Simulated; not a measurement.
# Cs2SbAgCl6, PBE: a self-consistent calculation at fixed positions

Program: an electronic-structure code (development build), plane waves with its own PAW datasets. The cell is strained, with displaced atoms. It was generated, and needn't be a real material.

## Input

Lengths are in Å, energies in eV and positions fractional. Keys for the starting density, mixing and convergence are left out.

```yaml
crystal:
  lattice:
    - [0.005493, 5.404233, 5.410186]
    - [5.39853, 0.007409, 5.40827]
    - [5.40005, 5.403837, 0.005889]
  atoms:
    - { symbol: Cs, position: [0.243539, 0.262929, 0.240329] }
    - { symbol: Cs, position: [0.768348, 0.75343, 0.718644] }
    - { symbol: Sb, position: [0.007154, 0.021454, 0.014419] }
    - { symbol: Ag, position: [0.482396, 0.516007, 0.52825] }
    - { symbol: Cl, position: [0.710338, 0.220696, 0.287437] }
    - { symbol: Cl, position: [0.223995, 0.744659, 0.290386] }
    - { symbol: Cl, position: [0.223798, 0.73885, 0.773436] }
    - { symbol: Cl, position: [0.752714, 0.27385, 0.738582] }
    - { symbol: Cl, position: [0.240599, 0.252679, 0.786898] }
    - { symbol: Cl, position: [0.731084, 0.793618, 0.273701] }
kpoints:
  mp_grid: { grid: [3, 3, 3], shift: [0.5, 0.5, 0.5] }
magnetization:
  spin_polarized: false
scf:
  occupations: { method: fermi_dirac }
  lower_state_search: "off"
hamiltonian:
  pseudopotentials: { kind: paw }
  xc: pbe
basis:
  ecutwfc: 420
```

## Result

- Free energy: -31906.1164 eV per cell, -3190.6116 eV per atom (its zero depends on the PAW datasets)
- Energy extrapolated to zero smearing: -31906.1163 eV per cell
- Valence electrons: 94
- k-points at the start of the run: 14
- Spin: not polarised

Electrons near each atom are the smooth valence density's integral over a sphere (radii in Å: Cs 1.40, Sb 1.40, Ag 1.40, Cl 1.28). The spheres may overlap, only waves up to 11 Å⁻¹ are summed, and the values aren't ionic charges.

| Atom | Electrons |
|---|---|
| Cs 1 | 6.68 |
| Cs 2 | 6.69 |
| Sb 3 | 12.77 |
| Ag 4 | 17.89 |
| Cl 5 | 6.19 |
| Cl 6 | 6.20 |
| Cl 7 | 6.21 |
| Cl 8 | 6.19 |
| Cl 9 | 6.23 |
| Cl 10 | 6.20 |

Long-wave Fourier components of the smooth valence density, as its integral over the cell times exp(-iG·r), in electrons:

| h k l | d, Å | Re | Im |
|---|---|---|---|
| 1 1 1 | 6.244 | -2.70 | -0.46 |
| 1 0 0 | 6.235 | -2.96 | -2.44 |
| 0 0 1 | 6.235 | -7.01 | 1.94 |
| 0 1 0 | 6.232 | -3.63 | 0.05 |
| 1 1 0 | 5.406 | 26.9 | 3.67 |
| 1 0 1 | 5.400 | 27.6 | -4.63 |
| 0 1 1 | 5.396 | 26.1 | -12.9 |
| 2 1 1 | 3.824 | 23.4 | 0.65 |
| 1 2 1 | 3.821 | 24.1 | -8.21 |
| 1 1 2 | 3.820 | 22.0 | -9.02 |
| 1 0 -1 | 3.818 | 24.2 | -1.56 |
| 0 1 -1 | 3.818 | 24.1 | 1.25 |
| 1 -1 0 | 3.815 | 23.6 | 4.25 |
| 2 2 1 | 3.262 | -3.18 | -1.12 |

This state isn't known to be the ground state.
